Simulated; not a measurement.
# ScB12, r2SCAN: a self-consistent calculation at fixed positions

Program: an electronic-structure code (development build), plane waves with its own PAW datasets. The cell is strained, with displaced atoms. It was generated, and needn't be a real material.

## Input

Lengths are in Å, energies in eV and positions fractional. Keys for the starting density, mixing and convergence are left out.

```yaml
crystal:
  lattice:
    - [0.011862, 3.794377, 3.559986]
    - [3.694053, 0.030669, 3.541179]
    - [3.825278, 3.906795, -0.100556]
  atoms:
    - { symbol: Sc, position: [0.989364, 0.999934, 0.005899] }
    - { symbol: B, position: [0.824552, 0.515215, 0.490382] }
    - { symbol: B, position: [0.835955, 0.495929, 0.173343] }
    - { symbol: B, position: [0.51938, 0.822632, 0.158438] }
    - { symbol: B, position: [0.494917, 0.83609, 0.50915] }
    - { symbol: B, position: [0.173952, 0.486819, 0.507318] }
    - { symbol: B, position: [0.493973, 0.16737, 0.49171] }
    - { symbol: B, position: [0.490927, 0.172129, 0.844321] }
    - { symbol: B, position: [0.162062, 0.499733, 0.836048] }
    - { symbol: B, position: [0.167274, 0.822896, 0.512719] }
    - { symbol: B, position: [0.504758, 0.501777, 0.84459] }
    - { symbol: B, position: [0.498406, 0.498629, 0.171408] }
    - { symbol: B, position: [0.834051, 0.159218, 0.495053] }
kpoints:
  mp_grid: { grid: [4, 4, 4], shift: [0.0, 0.5, 0.0] }
magnetization:
  spin_polarized: false
scf:
  occupations: { method: fermi_dirac }
  lower_state_search: "off"
hamiltonian:
  pseudopotentials: { kind: paw }
  xc: r2scan
basis:
  ecutwfc: 500
```

## Result

- Free energy: -4021.1644 eV per cell, -309.3203 eV per atom (its zero depends on the PAW datasets)
- Energy extrapolated to zero smearing: -4021.1443 eV per cell
- Valence electrons: 47
- k-points at the start of the run: 32
- Spin: not polarised

Electrons near each atom are the smooth valence density's integral over a sphere (radii in Å: Sc 1.40, B 1.15). The spheres may overlap, only waves up to 11 Å⁻¹ are summed, and the values aren't ionic charges.

| Atom | Electrons |
|---|---|
| Sc 1 | 9.49 |
| B 2 | 3.45 |
| B 3 | 3.58 |
| B 4 | 3.44 |
| B 5 | 3.57 |
| B 6 | 3.52 |
| B 7 | 3.59 |
| B 8 | 3.37 |
| B 9 | 3.48 |
| B 10 | 3.49 |
| B 11 | 3.40 |
| B 12 | 3.57 |
| B 13 | 3.40 |

Long-wave Fourier components of the smooth valence density, as its integral over the cell times exp(-iG·r), in electrons:

| h k l | d, Å | Re | Im |
|---|---|---|---|
| 0 0 1 | 4.434 | 2.02 | -0.43 |
| 1 1 1 | 4.274 | 2.18 | 0.19 |
| 1 0 0 | 4.265 | 1.75 | 0.58 |
| 0 1 0 | 4.233 | 1.68 | 0.11 |
| 1 0 1 | 3.833 | 7.90 | 0.51 |
| 0 1 1 | 3.750 | 6.79 | -0.14 |
| 1 1 0 | 3.599 | 6.71 | 0.59 |
| 1 1 2 | 2.732 | 1.99 | 0.14 |
| 0 1 -1 | 2.652 | 2.35 | -0.07 |
| 1 0 -1 | 2.639 | 1.75 | 0.62 |
| 1 -1 0 | 2.632 | 2.61 | 0.40 |
| 2 1 1 | 2.596 | 1.73 | 0.40 |
| 1 2 1 | 2.556 | 2.19 | 0.16 |
| 1 0 2 | 2.338 | 6.89 | -0.29 |

This state isn't known to be the ground state.
